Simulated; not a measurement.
# Hg2Pr2Cs2Se6, PBE: a self-consistent calculation at fixed positions

Program: an electronic-structure code (development build), plane waves with its own PAW datasets. The cell is disordered. It was generated, and needn't be a real material.

## Input

Lengths are in Å, energies in eV and positions fractional. Keys for the starting density, mixing and convergence are left out.

```yaml
crystal:
  lattice:
    - [7.5405, 0.724277, 1.508941]
    - [0.107719, 6.818091, -0.452339]
    - [1.501809, 0.027256, 8.06495]
  atoms:
    - { symbol: Hg, position: [0.750974, 0.378531, 0.752872] }
    - { symbol: Hg, position: [0.79794, 0.02658, 0.534907] }
    - { symbol: Pr, position: [0.98402, 0.729841, 0.816434] }
    - { symbol: Pr, position: [0.302384, 0.469594, 0.999777] }
    - { symbol: Cs, position: [0.776449, 0.553964, 0.350576] }
    - { symbol: Cs, position: [0.259304, 0.165329, 0.591581] }
    - { symbol: Se, position: [0.637927, 0.250235, 0.08331] }
    - { symbol: Se, position: [0.555769, 0.81393, 0.856289] }
    - { symbol: Se, position: [0.228727, 0.02251, 0.065786] }
    - { symbol: Se, position: [0.512315, 0.877472, 0.197521] }
    - { symbol: Se, position: [0.85923, 0.001717, 0.181587] }
    - { symbol: Se, position: [0.216023, 0.59909, 0.405697] }
kpoints:
  mp_grid: { grid: [3, 3, 3], shift: [0.0, 0.0, 0.0] }
magnetization:
  spin_polarized: false
scf:
  occupations: { method: fermi_dirac }
  lower_state_search: "off"
hamiltonian:
  pseudopotentials: { kind: paw }
  xc: pbe
basis:
  ecutwfc: 420
```

## Result

- Free energy: -85654.6771 eV per cell, -7137.8898 eV per atom (its zero depends on the PAW datasets)
- Energy extrapolated to zero smearing: -85654.0461 eV per cell
- Valence electrons: 180
- k-points at the start of the run: 14
- Spin: not polarised

Electrons near each atom are the smooth valence density's integral over a sphere (radii in Å: Hg 1.40, Pr 1.40, Cs 1.40, Se 1.40). The spheres may overlap, only waves up to 11 Å⁻¹ are summed, and the values aren't ionic charges.

| Atom | Electrons |
|---|---|
| Hg 1 | 18.61 |
| Hg 2 | 18.56 |
| Pr 3 | 10.35 |
| Pr 4 | 10.36 |
| Cs 5 | 6.71 |
| Cs 6 | 6.68 |
| Se 7 | 14.89 |
| Se 8 | 14.90 |
| Se 9 | 14.88 |
| Se 10 | 14.80 |
| Se 11 | 14.92 |
| Se 12 | 14.87 |

Long-wave Fourier components of the smooth valence density, as its integral over the cell times exp(-iG·r), in electrons:

| h k l | d, Å | Re | Im |
|---|---|---|---|
| 0 0 1 | 7.578 | 21.8 | -7.37 |
| 1 0 0 | 7.114 | -10.2 | 26.3 |
| 0 1 0 | 6.767 | 23.4 | 4.78 |
| 1 0 1 | 6.579 | -37.5 | -1.16 |
| 0 1 -1 | 5.325 | 5.07 | 18.5 |
| 1 1 0 | 5.247 | 15.0 | 12.7 |
| 0 1 1 | 4.809 | 13.0 | -22.3 |
| 1 1 1 | 4.786 | 11.4 | -20.0 |
| 1 -1 1 | 4.650 | 17.9 | -17.2 |
| 1 -1 0 | 4.619 | -17.3 | 16.1 |
| 1 0 -1 | 4.418 | -6.91 | -10.9 |
| 1 0 2 | 4.040 | 12.7 | -26.8 |
| 1 1 -1 | 3.959 | -15.4 | -14.2 |
| 2 0 1 | 3.826 | 23.1 | -13.9 |

This state isn't known to be the ground state.
